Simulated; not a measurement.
# PrP, PBE +U: a self-consistent calculation at fixed positions

Program: an electronic-structure code (development build), plane waves with its own PAW datasets. The cell is a known structure type with other elements put in, at an estimated volume. It was generated, and needn't be a real material.

## Input

Lengths are in Å, energies in eV and positions fractional. Keys for the starting density, mixing and convergence are left out.

```yaml
crystal:
  lattice:
    - [0.0, 2.8442749, 2.8442749]
    - [2.8442749, 0.0, 2.8442749]
    - [2.8442749, 2.8442749, 0.0]
  atoms:
    - { symbol: Pr, position: [0.0, 0.0, 0.0], spin: 2.0 }
    - { symbol: P, position: [0.5, 0.5, 0.5] }
kpoints:
  mp_grid: { grid: [6, 6, 6], shift: [0.0, 0.0, 0.0] }
magnetization:
  spin_polarized: true
scf:
  occupations: { method: fermi_dirac, width: 0.0456 }
hamiltonian:
  pseudopotentials: { kind: paw }
  xc: pbe
  hubbard:
    sites: [{ species: Pr, l: f, u_eff: 4.21 }]
    projectors: all-electron-ortho-atomic
basis:
  ecutwfc: 420
```

## Result

- Free energy: -7692.4308 eV per cell, -3846.2154 eV per atom (its zero depends on the PAW datasets)
- Energy extrapolated to zero smearing: -7692.4295 eV per cell
- Valence electrons: 18
- k-points at the start of the run: 112 (the crystal's symmetry wasn't imposed)
- Spin: collinear
- Total spin moment of the cell: about 2.0 μB

Electrons near each atom are the smooth valence density's integral over a sphere (radii in Å: Pr 1.40, P 1.39). The spheres may overlap, only waves up to 11 Å⁻¹ are summed, and the values aren't ionic charges. The spin moments are the program's own, from other spheres that don't overlap.

| Atom | Electrons | Spin moment, μB |
|---|---|---|
| Pr 1 | 10.48 | 1.94 |
| P 2 | 4.70 | -0.07 |

Eigenvalues of the Hubbard occupation matrices (spin up; spin down):

- Pr 1 4f: 0.00 0.01 0.02 0.02 0.02 0.99 0.99; 0.00 0.01 0.01 0.01 0.02 0.02 0.02

Long-wave Fourier components of the smooth valence density, as its integral over the cell times exp(-iG·r), in electrons:

| h k l | d, Å | Re | Im |
|---|---|---|---|
| 0 0 1 | 3.284 | 4.07 | 0.00 |
| 0 1 0 | 3.284 | 4.07 | 0.00 |
| 1 0 0 | 3.284 | 4.08 | 0.00 |
| 1 1 1 | 3.284 | 4.07 | 0.00 |
| 0 1 1 | 2.844 | 6.78 | 0.00 |
| 1 0 1 | 2.844 | 6.79 | 0.00 |
| 1 1 0 | 2.844 | 6.78 | 0.00 |
| 0 1 -1 | 2.011 | 2.73 | 0.00 |
| 1 0 -1 | 2.011 | 2.73 | 0.00 |
| 1 1 2 | 2.011 | 2.81 | 0.00 |
| 1 2 1 | 2.011 | 2.73 | 0.00 |
| 1 -1 0 | 2.011 | 2.74 | 0.00 |
| 2 1 1 | 2.011 | 2.72 | 0.00 |
| 0 1 2 | 1.715 | 1.42 | 0.00 |

A later search on this cell and these settings reached a state 2.2 meV per atom lower, so the state above isn't the ground state. An open f shell has many self-consistent states, and a run often ends in a higher one.
